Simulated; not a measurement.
# SbNiO3, HSE06: a self-consistent calculation at fixed positions

Program: an electronic-structure code (development build), plane waves with its own PAW datasets. The cell is a known structure type with other elements put in, at an estimated volume. It was generated, and needn't be a real material.

## Input

Lengths are in Å, energies in eV and positions fractional. Keys for the starting density, mixing and convergence are left out.

```yaml
crystal:
  lattice:
    - [3.77703645, 0.0, 0.0]
    - [0.0, 3.77703645, 0.0]
    - [0.0, 0.0, 3.77703645]
  atoms:
    - { symbol: Sb, position: [0.0, 0.0, 0.0], spin: 0.0 }
    - { symbol: Ni, position: [0.5, 0.5, 0.5], spin: 2.0 }
    - { symbol: O, position: [0.0, 0.5, 0.5], spin: 0.0 }
    - { symbol: O, position: [0.5, 0.0, 0.5], spin: 0.0 }
    - { symbol: O, position: [0.5, 0.5, 0.0], spin: 0.0 }
kpoints:
  mp_grid: { grid: [5, 5, 5], shift: [0, 0, 0] }
magnetization:
  spin_polarized: true
scf:
  occupations: { method: fermi_dirac }
hamiltonian:
  pseudopotentials: { kind: paw }
  xc: hse06
basis:
  ecutwfc: 420
```

## Result

- Free energy: -14023.2787 eV per cell, -2804.6557 eV per atom (its zero depends on the PAW datasets)
- Energy extrapolated to zero smearing: -14023.2726 eV per cell
- Valence electrons: 51
- k-points at the start of the run: 10
- Spin: collinear, with every site's spin moment under 0.01 μB

Electrons near each atom are the smooth valence density's integral over a sphere (radii in Å: Sb 1.40, Ni 1.38, O 0.95). The spheres may overlap, only waves up to 11 Å⁻¹ are summed, and the values aren't ionic charges.

| Atom | Electrons |
|---|---|
| Sb 1 | 12.47 |
| Ni 2 | 18.96 |
| O 3 | 5.67 |
| O 4 | 5.67 |
| O 5 | 5.67 |

Long-wave Fourier components of the smooth valence density, as its integral over the cell times exp(-iG·r), in electrons:

| h k l | d, Å | Re | Im |
|---|---|---|---|
| 0 0 1 | 3.777 | -9.56 | 0.00 |
| 0 1 0 | 3.777 | -9.56 | 0.00 |
| 1 0 0 | 3.777 | -9.56 | 0.00 |
| 0 1 1 | 2.671 | 16.4 | 0.00 |
| 0 1 -1 | 2.671 | 16.4 | 0.00 |
| 1 0 1 | 2.671 | 16.4 | 0.00 |
| 1 0 -1 | 2.671 | 16.4 | 0.00 |
| 1 1 0 | 2.671 | 16.4 | 0.00 |
| 1 -1 0 | 2.671 | 16.4 | 0.00 |
| 1 1 1 | 2.181 | 5.43 | 0.00 |
| 1 1 -1 | 2.181 | 5.43 | 0.00 |
| 1 -1 1 | 2.181 | 5.43 | 0.00 |
| 1 -1 -1 | 2.181 | 5.43 | 0.00 |
| 0 0 2 | 1.889 | 23.7 | 0.00 |

A later search on this cell and these settings reached a state 87 meV per atom lower, so the state above isn't the ground state.
